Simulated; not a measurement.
# Ag2Be4, a composed functional: a self-consistent calculation at fixed positions

Program: an electronic-structure code (development build), plane waves with its own PAW datasets. The cell is strained, with displaced atoms. It was generated, and needn't be a real material.

## Input

Lengths are in Å, energies in eV and positions fractional. Keys for the starting density, mixing and convergence are left out.

```yaml
crystal:
  lattice:
    - [-0.021928, 3.129791, 3.165569]
    - [3.135471, -0.037774, 3.181415]
    - [3.200606, 3.210773, -0.10291]
  atoms:
    - { symbol: Ag, position: [0.01282, 0.9986, 0.997516] }
    - { symbol: Ag, position: [0.256966, 0.23857, 0.246355] }
    - { symbol: Be, position: [0.621768, 0.633442, 0.6187] }
    - { symbol: Be, position: [0.133886, 0.621807, 0.614696] }
    - { symbol: Be, position: [0.626465, 0.622307, 0.125816] }
    - { symbol: Be, position: [0.631551, 0.122279, 0.615299] }
kpoints:
  mp_grid: { grid: [5, 5, 5], shift: [0.0, 0.5, 0.0] }
magnetization:
  spin_polarized: false
scf:
  occupations: { method: fermi_dirac, width: 0.0465 }
  lower_state_search: "off"
hamiltonian:
  pseudopotentials: { kind: paw }
  xc: { exchange: { slater: 0.35, pbe: 0.65 }, correlation: pbe }
basis:
  ecutwfc: 420
```

## Result

- Free energy: -15411.8473 eV per cell, -2568.6412 eV per atom (its zero depends on the PAW datasets)
- Energy extrapolated to zero smearing: -15411.8454 eV per cell
- Valence electrons: 46
- k-points at the start of the run: 63
- Spin: not polarised

Electrons near each atom are the smooth valence density's integral over a sphere (radii in Å: Ag 1.40, Be 1.31). The spheres may overlap, only waves up to 11 Å⁻¹ are summed, and the values aren't ionic charges.

| Atom | Electrons |
|---|---|
| Ag 1 | 18.32 |
| Ag 2 | 18.33 |
| Be 3 | 2.11 |
| Be 4 | 2.10 |
| Be 5 | 2.09 |
| Be 6 | 2.10 |

Long-wave Fourier components of the smooth valence density, as its integral over the cell times exp(-iG·r), in electrons:

| h k l | d, Å | Re | Im |
|---|---|---|---|
| 0 0 1 | 3.788 | 13.4 | -13.0 |
| 0 1 0 | 3.686 | 14.1 | -12.8 |
| 1 0 0 | 3.663 | 12.3 | -14.1 |
| 1 1 1 | 3.630 | 12.2 | 12.1 |
| 1 1 0 | 3.222 | 0.00 | -1.32 |
| 1 0 1 | 3.187 | 0.04 | -0.58 |
| 0 1 1 | 3.178 | 0.04 | -0.93 |
| 0 1 -1 | 2.309 | 19.9 | 0.38 |
| 1 0 -1 | 2.294 | 19.7 | -1.61 |
| 1 1 2 | 2.265 | 19.4 | 0.36 |
| 1 -1 0 | 2.236 | 19.1 | -1.92 |
| 1 2 1 | 2.233 | 19.1 | 0.73 |
| 2 1 1 | 2.226 | 19.0 | -1.22 |
| 1 1 -1 | 1.976 | 8.16 | -8.86 |

This state isn't known to be the ground state.
